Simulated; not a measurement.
# Mn2Fe4F8, PBE: a self-consistent calculation at fixed positions

Program: an electronic-structure code (development build), plane waves with its own PAW datasets. The cell is a known structure type with other elements put in, then strained and with its atoms displaced. It was generated, and needn't be a real material.

## Input

Lengths are in Å, energies in eV and positions fractional. Keys for the starting density, mixing and convergence are left out.

```yaml
crystal:
  lattice:
    - [0.029386, 4.511087, 4.449837]
    - [4.505716, 0.070447, 4.408776]
    - [4.593166, 4.557475, -0.017003]
  atoms:
    - { symbol: Mn, position: [0.010953, 0.967828, 0.045391] }
    - { symbol: Mn, position: [0.262368, 0.242098, 0.255446] }
    - { symbol: Fe, position: [0.640911, 0.612843, 0.60516] }
    - { symbol: Fe, position: [0.134842, 0.589717, 0.604071] }
    - { symbol: Fe, position: [0.60252, 0.666745, 0.131731] }
    - { symbol: Fe, position: [0.587809, 0.160608, 0.638928] }
    - { symbol: F, position: [0.391408, 0.341873, 0.371901] }
    - { symbol: F, position: [0.355207, 0.852747, 0.894377] }
    - { symbol: F, position: [0.405647, 0.323891, 0.879866] }
    - { symbol: F, position: [0.881554, 0.396162, 0.872536] }
    - { symbol: F, position: [0.89635, 0.384949, 0.326857] }
    - { symbol: F, position: [0.933536, 0.902107, 0.859365] }
    - { symbol: F, position: [0.320781, 0.919289, 0.371479] }
    - { symbol: F, position: [0.885205, 0.906405, 0.365024] }
kpoints:
  mp_grid: { grid: [4, 4, 4], shift: [0.0, 0.5, 0.0] }
magnetization:
  spin_polarized: false
scf:
  occupations: { method: fermi_dirac }
  lower_state_search: "off"
hamiltonian:
  pseudopotentials: { kind: paw }
  xc: pbe
basis:
  ecutwfc: 420
```

## Result

- Free energy: -32166.7278 eV per cell, -2297.6234 eV per atom (its zero depends on the PAW datasets)
- Energy extrapolated to zero smearing: -32165.9957 eV per cell
- Valence electrons: 150
- k-points at the start of the run: 32
- Spin: not polarised

Electrons near each atom are the smooth valence density's integral over a sphere (radii in Å: Mn 1.40, Fe 1.40, F 0.96). The spheres may overlap, only waves up to 11 Å⁻¹ are summed, and the values aren't ionic charges.

| Atom | Electrons |
|---|---|
| Mn 1 | 15.82 |
| Mn 2 | 15.76 |
| Fe 3 | 15.01 |
| Fe 4 | 15.24 |
| Fe 5 | 15.07 |
| Fe 6 | 15.46 |
| F 7 | 6.74 |
| F 8 | 6.72 |
| F 9 | 6.72 |
| F 10 | 6.66 |
| F 11 | 6.69 |
| F 12 | 6.71 |
| F 13 | 6.79 |
| F 14 | 6.78 |

Long-wave Fourier components of the smooth valence density, as its integral over the cell times exp(-iG·r), in electrons:

| h k l | d, Å | Re | Im |
|---|---|---|---|
| 0 0 1 | 5.242 | -7.60 | -0.76 |
| 1 1 1 | 5.215 | -5.86 | -7.81 |
| 1 0 0 | 5.172 | -7.31 | -1.02 |
| 0 1 0 | 5.109 | -5.04 | 2.85 |
| 0 1 1 | 4.533 | 11.8 | -1.08 |
| 1 0 1 | 4.498 | -0.80 | -3.23 |
| 1 1 0 | 4.438 | -1.23 | 1.18 |
| 1 1 2 | 3.235 | 19.9 | 0.63 |
| 1 0 -1 | 3.192 | 20.7 | 3.93 |
| 2 1 1 | 3.168 | 22.3 | -3.11 |
| 1 -1 0 | 3.152 | 21.4 | -11.6 |
| 1 2 1 | 3.151 | 19.9 | 8.75 |
| 0 1 -1 | 3.150 | 20.4 | 11.5 |
| 0 1 2 | 2.755 | 21.2 | 32.4 |

This state isn't known to be the ground state.
